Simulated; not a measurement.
# Ti2Si2Ho2, r2SCAN +U: a self-consistent calculation at fixed positions

Program: an electronic-structure code (development build), plane waves with its own PAW datasets. The cell is a known structure type with other elements put in, at an estimated volume. It was generated, and needn't be a real material.

## Input

Lengths are in Å, energies in eV and positions fractional. Keys for the starting density, mixing and convergence are left out.

```yaml
crystal:
  lattice:
    - [2.08676629, 3.61438446, 0.0]
    - [-2.08676629, 3.61438446, 0.0]
    - [0.0, 0.0, 7.46524877]
  atoms:
    - { symbol: Ti, position: [0.3333, 0.3334, 0.25], spin: 1.0 }
    - { symbol: Ti, position: [0.6666, 0.6667, 0.75], spin: 1.0 }
    - { symbol: Si, position: [0.3333, 0.3334, 0.75], spin: 0.0 }
    - { symbol: Si, position: [0.6666, 0.6667, 0.25], spin: 0.0 }
    - { symbol: Ho, position: [0.0, 0.0, 0.0], spin: 4.0 }
    - { symbol: Ho, position: [0.0, 0.0, 0.5], spin: 4.0 }
kpoints:
  mp_grid: { grid: [5, 5, 3], shift: [0.0, 0.0, 0.0] }
magnetization:
  spin_polarized: true
scf:
  occupations: { method: gaussian, width: 0.055 }
hamiltonian:
  pseudopotentials: { kind: paw }
  xc: r2scan
  hubbard:
    projectors: all-electron-ortho-atomic
    sites:
      - { species: Ho, l: f, u_eff: 4.67 }
      - { species: Ti, l: d, u_eff: 5.59 }
basis:
  ecutwfc: 500
```

## Result

- Free energy: -28943.9711 eV per cell, -4823.9952 eV per atom (its zero depends on the PAW datasets)
- Energy extrapolated to zero smearing: -28943.9698 eV per cell
- Valence electrons: 74
- k-points at the start of the run: 18
- Spin: collinear
- Total spin moment of the cell: about 13.5 μB

Electrons near each atom are the smooth valence density's integral over a sphere (radii in Å: Ti 1.40, Si 1.40, Ho 1.40). The spheres may overlap, only waves up to 11 Å⁻¹ are summed, and the values aren't ionic charges. The spin moments are the program's own, from other spheres that don't overlap.

| Atom | Electrons | Spin moment, μB |
|---|---|---|
| Ti 1 | 11.23 | 1.63 |
| Ti 2 | 11.23 | 1.63 |
| Si 3 | 3.74 | -0.12 |
| Si 4 | 3.74 | -0.12 |
| Ho 5 | 18.90 | 4.29 |
| Ho 6 | 18.90 | 4.29 |

Long-wave Fourier components of the smooth valence density, as its integral over the cell times exp(-iG·r), in electrons:

| h k l | d, Å | Re | Im |
|---|---|---|---|
| 0 0 2 | 3.733 | 9.63 | 0.00 |
| 0 1 0 | 3.614 | 20.0 | 0.04 |
| 1 0 0 | 3.614 | 20.0 | -0.04 |
| 1 1 0 | 3.614 | 20.0 | 0.00 |
| 0 1 1 | 3.253 | -11.1 | 0.03 |
| 0 1 -1 | 3.253 | 11.1 | -0.03 |
| 1 0 1 | 3.253 | -11.1 | -0.03 |
| 1 0 -1 | 3.253 | 11.1 | 0.03 |
| 1 1 1 | 3.253 | 11.0 | 0.00 |
| 1 1 -1 | 3.253 | -11.0 | 0.00 |
| 0 1 2 | 2.597 | 31.1 | -0.03 |
| 0 1 -2 | 2.597 | 31.1 | -0.03 |
| 1 0 2 | 2.597 | 31.1 | 0.03 |
| 1 0 -2 | 2.597 | 31.1 | 0.03 |

This state isn't known to be the ground state. An open f shell has many self-consistent states, and a run often ends in a higher one.
